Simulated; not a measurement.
# Pa, r2SCAN: a self-consistent calculation at fixed positions

Program: an electronic-structure code (development build), plane waves with its own PAW datasets. The cell is a known structure type with other elements put in, at an estimated volume. It was generated, and needn't be a real material.

## Input

Lengths are in Å, energies in eV and positions fractional. Keys for the starting density, mixing and convergence are left out.

```yaml
crystal:
  lattice:
    - [0.0, 2.312188, 2.312188]
    - [2.312188, 0.0, 2.312188]
    - [2.312188, 2.312188, 0.0]
  atoms:
    - { symbol: Pa, position: [0.0, 0.0, 0.0] }
kpoints:
  mp_grid: { grid: [7, 7, 7], shift: [0.0, 0.0, 0.0] }
magnetization:
  spin_polarized: false
scf:
  occupations: { method: fermi_dirac, width: 0.0169 }
  lower_state_search: "off"
hamiltonian:
  pseudopotentials: { kind: paw }
  xc: r2scan
basis:
  ecutwfc: 500
```

## Result

- Free energy: -13657.4558 eV per cell, -13657.4558 eV per atom (its zero depends on the PAW datasets)
- Energy extrapolated to zero smearing: -13657.4528 eV per cell
- Valence electrons: 13
- k-points at the start of the run: 20
- Spin: not polarised

Electrons near each atom are the smooth valence density's integral over a sphere (radii in Å: Pa 1.40). The spheres may overlap, only waves up to 11 Å⁻¹ are summed, and the values aren't ionic charges.

| Atom | Electrons |
|---|---|
| Pa 1 | 9.99 |

Long-wave Fourier components of the smooth valence density, as its integral over the cell times exp(-iG·r), in electrons:

| h k l | d, Å | Re | Im |
|---|---|---|---|
| 0 0 1 | 2.670 | 3.64 | 0.00 |
| 0 1 0 | 2.670 | 3.64 | 0.00 |
| 1 0 0 | 2.670 | 3.64 | 0.00 |
| 1 1 1 | 2.670 | 3.64 | 0.00 |
| 0 1 1 | 2.312 | 2.51 | 0.00 |
| 1 0 1 | 2.312 | 2.51 | 0.00 |
| 1 1 0 | 2.312 | 2.51 | 0.00 |
| 0 1 -1 | 1.635 | 0.61 | 0.00 |
| 1 0 -1 | 1.635 | 0.61 | 0.00 |
| 1 1 2 | 1.635 | 0.61 | 0.00 |
| 1 2 1 | 1.635 | 0.61 | 0.00 |
| 1 -1 0 | 1.635 | 0.61 | 0.00 |
| 2 1 1 | 1.635 | 0.61 | 0.00 |
| 0 0 2 | 1.335 | -0.12 | 0.00 |

This state isn't known to be the ground state.
